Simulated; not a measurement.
# Se4Tm4, PBE +U: a self-consistent calculation at fixed positions

Program: an electronic-structure code (development build), plane waves with its own PAW datasets. The cell is strained, with displaced atoms. It was generated, and needn't be a real material.

## Input

Lengths are in Å, energies in eV and positions fractional. Keys for the starting density, mixing and convergence are left out.

```yaml
crystal:
  lattice:
    - [-2.897489, 2.939435, 5.883004]
    - [2.956933, -2.983486, 5.934751]
    - [2.898057, 2.932307, 0.003848]
  atoms:
    - { symbol: Se, position: [0.008924, 0.967913, 0.048835] }
    - { symbol: Se, position: [0.017342, 0.491876, 0.479627] }
    - { symbol: Se, position: [0.510802, 0.023823, 0.514632] }
    - { symbol: Se, position: [0.4635, 0.53157, 0.956405] }
    - { symbol: Tm, position: [0.256949, 0.215058, 0.032566], spin: 2.0 }
    - { symbol: Tm, position: [0.223689, 0.760089, 0.51345], spin: -2.0 }
    - { symbol: Tm, position: [0.797696, 0.242571, 0.549808], spin: 2.0 }
    - { symbol: Tm, position: [0.755294, 0.761587, 0.943673], spin: -2.0 }
kpoints:
  mp_grid: { grid: [3, 3, 5], shift: [0.5, 0.0, 0.0] }
magnetization:
  spin_polarized: true
scf:
  occupations: { method: cold, width: 0.0229 }
hamiltonian:
  pseudopotentials: { kind: paw }
  xc: pbe
  hubbard:
    projectors: all-electron-ortho-atomic
    sites: [{ species: Tm, l: f, u_eff: 4.8 }]
basis:
  ecutwfc: 420
```

## Result

- Free energy: -73535.1029 eV per cell, -9191.8879 eV per atom (its zero depends on the PAW datasets)
- Energy extrapolated to zero smearing: -73535.1029 eV per cell
- Valence electrons: 156
- k-points at the start of the run: 23
- Spin: collinear
- Total spin moment of the cell: about 0.0 μB

Electrons near each atom are the smooth valence density's integral over a sphere (radii in Å: Se 1.40, Tm 1.40). The spheres may overlap, only waves up to 11 Å⁻¹ are summed, and the values aren't ionic charges. The spin moments are the program's own, from other spheres that don't overlap.

| Atom | Electrons | Spin moment, μB |
|---|---|---|
| Se 1 | 15.30 | 0.00 |
| Se 2 | 15.18 | 0.00 |
| Se 3 | 15.19 | 0.00 |
| Se 4 | 15.13 | 0.00 |
| Tm 5 | 20.97 | 1.02 |
| Tm 6 | 21.07 | -1.03 |
| Tm 7 | 20.91 | 1.02 |
| Tm 8 | 20.95 | -1.02 |

Long-wave Fourier components of the smooth valence density, as the integral over the cell of the density times exp(-iG·r), in electrons:

| h k l | d, Å | Re | Im |
|---|---|---|---|
| 0 1 0 | 6.847 | 8.17 | 3.38 |
| 1 0 0 | 6.767 | 9.63 | -5.47 |
| 1 1 0 | 5.909 | -0.10 | 2.06 |
| 1 -1 0 | 4.163 | -0.44 | 1.12 |
| 0 0 1 | 4.122 | -1.51 | 9.00 |
| 1 2 0 | 3.578 | -13.8 | 9.82 |
| 0 1 -1 | 3.545 | 8.36 | 10.1 |
| 2 1 0 | 3.544 | 9.00 | -5.42 |
| 1 0 1 | 3.537 | -20.5 | -9.56 |
| 0 1 1 | 3.519 | -2.41 | 1.77 |
| 1 0 -1 | 3.504 | 5.21 | 5.08 |
| 0 2 0 | 3.424 | -21.0 | -6.44 |
| 1 1 1 | 3.384 | -18.6 | 4.00 |
| 2 0 0 | 3.384 | -18.2 | 6.42 |

This state isn't known to be the ground state. An open f shell has many self-consistent states, and a run often ends in a higher one.
